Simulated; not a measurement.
# Rb4In6, a composed functional: a self-consistent calculation at fixed positions

Program: an electronic-structure code (development build), plane waves with its own PAW datasets. The cell is a known structure type with other elements put in, then strained and with its atoms displaced. It was generated, and needn't be a real material.

## Input

Lengths are in Å, energies in eV and positions fractional. Keys for the starting density, mixing and convergence are left out.

```yaml
crystal:
  lattice:
    - [0.00851, 6.639978, 0.000709]
    - [6.640781, 0.00851, 0.038511]
    - [3.278634, 3.323397, -7.940995]
  atoms:
    - { symbol: Rb, position: [0.235243, 0.772938, 0.493637] }
    - { symbol: In, position: [0.973374, 0.255767, 0.035361] }
    - { symbol: In, position: [0.721011, 0.996139, 0.992528] }
    - { symbol: In, position: [0.975464, 0.707154, 0.020838] }
    - { symbol: In, position: [0.328351, 0.008765, 0.986893] }
    - { symbol: In, position: [0.107163, 0.136153, 0.727087] }
    - { symbol: In, position: [0.862485, 0.854924, 0.283408] }
    - { symbol: Rb, position: [0.373704, 0.386661, 0.232648] }
    - { symbol: Rb, position: [0.621821, 0.620833, 0.773699] }
    - { symbol: Rb, position: [0.745179, 0.2313, 0.50544] }
kpoints:
  mp_grid: { grid: [3, 3, 3], shift: [0.5, 0.0, 0.0] }
magnetization:
  spin_polarized: false
scf:
  occupations: { method: gaussian, width: 0.0259 }
  lower_state_search: "off"
hamiltonian:
  pseudopotentials: { kind: paw }
  xc: { exchange: r2scan, correlation: pbesol }
basis:
  ecutwfc: 500
```

## Result

- Free energy: -46864.4917 eV per cell, -4686.4492 eV per atom (its zero depends on the PAW datasets)
- Energy extrapolated to zero smearing: -46864.4917 eV per cell
- Valence electrons: 114
- k-points at the start of the run: 14
- Spin: not polarised

Electrons near each atom are the smooth valence density's integral over a sphere (radii in Å: Rb 1.40, In 1.40). The spheres may overlap, only waves up to 11 Å⁻¹ are summed, and the values aren't ionic charges.

| Atom | Electrons |
|---|---|
| Rb 1 | 7.47 |
| In 2 | 11.61 |
| In 3 | 11.78 |
| In 4 | 11.61 |
| In 5 | 11.54 |
| In 6 | 11.51 |
| In 7 | 11.55 |
| Rb 8 | 7.47 |
| Rb 9 | 7.47 |
| Rb 10 | 7.48 |

Long-wave Fourier components of the smooth valence density, as its integral over the cell times exp(-iG·r), in electrons:

| h k l | d, Å | Re | Im |
|---|---|---|---|
| 0 0 1 | 7.960 | 29.4 | -2.58 |
| 0 1 0 | 6.154 | 24.6 | -0.14 |
| 1 0 0 | 6.129 | 21.3 | 6.17 |
| 1 0 1 | 6.128 | 15.8 | 0.99 |
| 0 1 1 | 6.104 | 20.4 | 1.81 |
| 1 1 1 | 4.701 | 9.28 | 1.20 |
| 1 -1 0 | 4.689 | 11.3 | 1.60 |
| 0 1 -1 | 4.169 | 4.75 | -3.15 |
| 1 0 -1 | 4.146 | 2.82 | 6.00 |
| 1 0 2 | 4.145 | 2.29 | -4.04 |
| 0 1 2 | 4.122 | 4.56 | 3.48 |
| 1 1 0 | 4.063 | 0.44 | 0.73 |
| 1 -1 1 | 4.055 | -0.17 | 1.38 |
| 1 1 2 | 4.033 | -2.71 | 0.78 |

This state isn't known to be the ground state.
